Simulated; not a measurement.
# Ti2Sb2, PBE +U: a self-consistent calculation at fixed positions

Program: an electronic-structure code (development build), plane waves with its own PAW datasets. The cell is a known structure type with other elements put in, at an estimated volume. It was generated, and needn't be a real material.

## Input

Lengths are in Å, energies in eV and positions fractional. Keys for the starting density, mixing and convergence are left out.

```yaml
crystal:
  lattice:
    - [5.65676861, 2.8283843, 2.8283843]
    - [2.8283843, 5.65676861, 2.8283843]
    - [2.8283843, 2.8283843, 5.65676861]
  symmetry: { detect: false, time_reversal: true }
  atoms:
    - { symbol: Ti, position: [0.0, 0.0, 0.0], spin: 1.0 }
    - { symbol: Ti, position: [0.5, 0.5, 0.5], spin: -1.0 }
    - { symbol: Sb, position: [0.25, 0.25, 0.25] }
    - { symbol: Sb, position: [0.75, 0.75, 0.75] }
kpoints:
  mp_grid: { grid: [5, 5, 5], shift: [0.0, 0.0, 0.0] }
magnetization:
  spin_polarized: true
scf:
  occupations: { method: fermi_dirac }
hamiltonian:
  pseudopotentials: { kind: paw }
  xc: pbe
  hubbard:
    sites: [{ species: Ti, l: d, u_eff: 1.35 }]
    projectors: all-electron-ortho-atomic
basis:
  ecutwfc: 420
```

## Result

- Free energy: -17966.9438 eV per cell, -4491.7359 eV per atom (its zero depends on the PAW datasets)
- Energy extrapolated to zero smearing: -17966.8978 eV per cell
- Valence electrons: 54
- k-points at the start of the run: 63
- Spin: collinear
- Total spin moment of the cell: about 0.0 μB

Electrons near each atom are the smooth valence density's integral over a sphere (radii in Å: Ti 1.40, Sb 1.40). The spheres may overlap, only waves up to 11 Å⁻¹ are summed, and the values aren't ionic charges. The spin moments are the program's own, from other spheres that don't overlap.

| Atom | Electrons | Spin moment, μB |
|---|---|---|
| Ti 1 | 10.75 | 0.89 |
| Ti 2 | 10.75 | -0.86 |
| Sb 3 | 13.32 | -0.01 |
| Sb 4 | 13.32 | -0.01 |

Long-wave Fourier components of the smooth valence density, as the integral over the cell of the density times exp(-iG·r), in electrons:

| h k l | d, Å | Re | Im |
|---|---|---|---|
| 0 0 1 | 3.411 | -0.02 | 0.00 |
| 0 1 0 | 3.411 | -0.02 | 0.00 |
| 1 0 0 | 3.411 | -0.02 | 0.00 |
| 0 1 1 | 3.266 | -3.60 | 0.00 |
| 1 0 1 | 3.266 | -3.60 | 0.00 |
| 1 1 0 | 3.266 | -3.60 | 0.00 |
| 2 2 2 | 3.266 | -3.66 | 0.00 |
| 1 1 2 | 2.828 | 30.6 | 0.00 |
| 1 2 1 | 2.828 | 30.6 | 0.00 |
| 2 1 1 | 2.828 | 30.6 | 0.00 |
| 1 2 2 | 2.595 | 0.02 | 0.00 |
| 2 1 2 | 2.595 | 0.02 | 0.00 |
| 2 2 1 | 2.595 | 0.03 | 0.00 |
| 2 2 3 | 2.177 | 0.02 | 0.00 |

A later search on this cell and these settings reached a state 1.3 meV per atom lower, so the state above isn't the ground state.
